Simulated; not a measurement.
# LiSe, a composed functional: a self-consistent calculation at fixed positions

Program: an electronic-structure code (development build), plane waves with its own PAW datasets. The system is an isolated atom, molecule or cluster in a periodic box.

## Input

Lengths are in Å, energies in eV and positions fractional. Keys for the starting density, mixing and convergence are left out.

```yaml
crystal:
  lattice:
    - [12.947922, 0.0, 0.0]
    - [0.0, 11.919503, 0.0]
    - [0.0, 0.0, 10.390225]
  atoms:
    - { symbol: Li, position: [0.801143, 0.215886, 0.552275] }
    - { symbol: Se, position: [0.696452, 0.950933, 0.535319] }
kpoints:
  mp_grid: { grid: [1, 1, 1], shift: [0.0, 0.0, 0.0] }
magnetization:
  spin_polarized: false
scf:
  occupations: { method: fermi_dirac }
  lower_state_search: "off"
hamiltonian:
  pseudopotentials: { kind: paw }
  xc: { exchange: { b88: 0.64, rpbe: 0.36 }, correlation: pbe }
basis:
  ecutwfc: 420
```

## Result

- Free energy: -5681.2616 eV per cell, -2840.6308 eV per atom (its zero depends on the PAW datasets)
- Energy extrapolated to zero smearing: -5681.1446 eV per cell
- Valence electrons: 19
- k-points at the start of the run: 1
- Spin: not polarised

Electrons near each atom are the smooth valence density's integral over a sphere (radii in Å: Li 1.40, Se 1.40). The spheres may overlap, only waves up to 11 Å⁻¹ are summed, and the values aren't ionic charges.

| Atom | Electrons |
|---|---|
| Li 1 | 2.09 |
| Se 2 | 14.63 |

Long-wave Fourier components of the smooth valence density, as its integral over the cell times exp(-iG·r), in electrons:

| h k l | d, Å | Re | Im |
|---|---|---|---|
| 1 0 0 | 12.948 | -4.60 | 17.4 |
| 0 1 0 | 11.919 | 15.9 | 2.57 |
| 0 0 1 | 10.390 | -17.6 | 4.23 |
| 1 1 0 | 8.769 | -7.02 | 12.4 |
| 1 -1 0 | 8.769 | -2.38 | 16.8 |
| 1 0 1 | 8.104 | 0.41 | -17.1 |
| 1 0 -1 | 8.104 | 8.19 | -15.3 |
| 0 1 1 | 7.832 | -15.1 | 0.97 |
| 0 1 -1 | 7.832 | -14.5 | -5.85 |
| 1 1 1 | 6.702 | 4.00 | -12.8 |
| 1 1 -1 | 6.702 | 9.22 | -10.3 |
| 1 -1 1 | 6.702 | -1.47 | -16.3 |
| 1 -1 -1 | 6.702 | 5.84 | -15.0 |
| 2 0 0 | 6.474 | -13.4 | -7.94 |

This state isn't known to be the ground state.
